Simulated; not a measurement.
# SnAsLi, a composed functional: a self-consistent calculation at fixed positions

Program: an electronic-structure code (development build), plane waves with its own PAW datasets. The cell is a known structure type with other elements put in, at an estimated volume, with no exact symmetry. It was generated, and needn't be a real material.

## Input

Lengths are in Å, energies in eV and positions fractional. Keys for the starting density, mixing and convergence are left out.

```yaml
crystal:
  lattice:
    - [0.00663376, 3.12789307, 3.18047605]
    - [3.15604255, 0.01223025, 3.17487956]
    - [3.15630862, 3.12256365, 0.01196418]
  atoms:
    - { symbol: Sn, position: [0.935418, 0.957896, 0.078744] }
    - { symbol: As, position: [0.784383, 0.764271, 0.736706] }
    - { symbol: Li, position: [0.423871, 0.432699, 0.619242] }
kpoints:
  mp_grid: { grid: [5, 5, 5], shift: [0.0, 0.0, 0.5] }
magnetization:
  spin_polarized: false
scf:
  occupations: { method: fermi_dirac, width: 0.0616 }
  lower_state_search: "off"
hamiltonian:
  pseudopotentials: { kind: paw }
  xc: { exchange: { rpw86: 0.84, pbe: 0.16 }, correlation: pbesol }
basis:
  ecutwfc: 420
```

## Result

- Free energy: -11170.4852 eV per cell, -3723.4951 eV per atom (its zero depends on the PAW datasets)
- Energy extrapolated to zero smearing: -11170.4824 eV per cell
- Valence electrons: 32
- k-points at the start of the run: 63
- Spin: not polarised

Electrons near each atom are the smooth valence density's integral over a sphere (radii in Å: Sn 1.40, As 1.40, Li 1.40). The spheres may overlap, only waves up to 11 Å⁻¹ are summed, and the values aren't ionic charges.

| Atom | Electrons |
|---|---|
| Sn 1 | 12.42 |
| As 2 | 14.34 |
| Li 3 | 2.86 |

Long-wave Fourier components of the smooth valence density, as its integral over the cell times exp(-iG·r), in electrons:

| h k l | d, Å | Re | Im |
|---|---|---|---|
| 1 1 1 | 3.647 | 4.78 | -9.75 |
| 1 0 0 | 3.636 | 9.31 | 13.8 |
| 0 0 1 | 3.628 | 5.83 | 8.21 |
| 0 1 0 | 3.628 | 8.27 | 12.9 |
| 1 1 0 | 3.172 | -2.11 | 9.97 |
| 0 1 1 | 3.153 | -0.39 | -2.49 |
| 1 0 1 | 3.119 | -0.10 | 0.12 |
| 1 2 1 | 2.238 | 14.4 | 0.98 |
| 1 0 -1 | 2.234 | 11.9 | 3.84 |
| 2 1 1 | 2.230 | 13.5 | 0.85 |
| 1 1 2 | 2.220 | 14.8 | -3.85 |
| 0 1 -1 | 2.218 | 12.7 | 4.18 |
| 1 -1 0 | 2.215 | 15.2 | -0.06 |
| 2 2 1 | 1.913 | 6.03 | 8.26 |

This state isn't known to be the ground state.
